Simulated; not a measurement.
# Cr8Ta4, r2SCAN: a self-consistent calculation at fixed positions

Program: an electronic-structure code (development build), plane waves with its own PAW datasets. The cell is strained, with displaced atoms. It was generated, and needn't be a real material.

## Input

Lengths are in Å, energies in eV and positions fractional. Keys for the starting density, mixing and convergence are left out.

```yaml
crystal:
  lattice:
    - [5.031705, 0.03814, 0.015928]
    - [-2.482823, 4.382003, -0.026455]
    - [0.026073, -0.034951, 8.262692]
  atoms:
    - { symbol: Cr, position: [0.827773, 0.670017, 0.242767] }
    - { symbol: Cr, position: [0.186921, 0.840867, 0.746726] }
    - { symbol: Cr, position: [0.337811, 0.186306, 0.241593] }
    - { symbol: Cr, position: [0.159849, 0.342601, 0.742276] }
    - { symbol: Cr, position: [0.827757, 0.16103, 0.246151] }
    - { symbol: Cr, position: [0.674884, 0.833985, 0.751146] }
    - { symbol: Ta, position: [0.340913, 0.671134, 0.054443] }
    - { symbol: Ta, position: [0.647467, 0.331136, 0.558143] }
    - { symbol: Ta, position: [0.327805, 0.648929, 0.432413] }
    - { symbol: Ta, position: [0.66004, 0.337327, 0.935551] }
    - { symbol: Cr, position: [0.997765, 0.005351, 0.002581] }
    - { symbol: Cr, position: [0.013498, 0.014799, 0.493261] }
kpoints:
  mp_grid: { grid: [4, 4, 2], shift: [0.5, 0.0, 0.5] }
magnetization:
  spin_polarized: false
scf:
  occupations: { method: fermi_dirac }
  lower_state_search: "off"
hamiltonian:
  pseudopotentials: { kind: paw }
  xc: r2scan
basis:
  ecutwfc: 500
```

## Result

- Free energy: -66836.5865 eV per cell, -5569.7155 eV per atom (its zero depends on the PAW datasets)
- Energy extrapolated to zero smearing: -66836.4094 eV per cell
- Valence electrons: 164
- k-points at the start of the run: 16
- Spin: not polarised

Electrons near each atom are the smooth valence density's integral over a sphere (radii in Å: Cr 1.40, Ta 1.40). The spheres may overlap, only waves up to 11 Å⁻¹ are summed, and the values aren't ionic charges.

| Atom | Electrons |
|---|---|
| Cr 1 | 13.68 |
| Cr 2 | 13.65 |
| Cr 3 | 13.72 |
| Cr 4 | 13.67 |
| Cr 5 | 13.71 |
| Cr 6 | 13.65 |
| Ta 7 | 11.02 |
| Ta 8 | 11.00 |
| Ta 9 | 11.00 |
| Ta 10 | 11.01 |
| Cr 11 | 13.70 |
| Cr 12 | 13.65 |

Long-wave Fourier components of the smooth valence density, as its integral over the cell times exp(-iG·r), in electrons:

| h k l | d, Å | Re | Im |
|---|---|---|---|
| 0 0 1 | 8.262 | 1.00 | -0.71 |
| 0 1 0 | 4.401 | 14.4 | -2.10 |
| 1 0 0 | 4.397 | 13.2 | -1.12 |
| 1 -1 0 | 4.340 | 18.2 | 1.98 |
| 0 0 2 | 4.131 | -19.2 | -1.98 |
| 0 1 -1 | 3.898 | 9.46 | 1.54 |
| 1 0 1 | 3.884 | 8.36 | 1.84 |
| 1 0 -1 | 3.879 | -9.19 | 2.83 |
| 0 1 1 | 3.870 | -7.51 | 1.91 |
| 1 -1 1 | 3.857 | -7.61 | -3.30 |
| 1 -1 -1 | 3.827 | 6.96 | 2.92 |
| 0 1 -2 | 3.025 | 1.36 | -0.53 |
| 1 0 2 | 3.013 | -0.17 | -1.76 |
| 1 0 -2 | 3.009 | 0.88 | -1.17 |

This state isn't known to be the ground state.
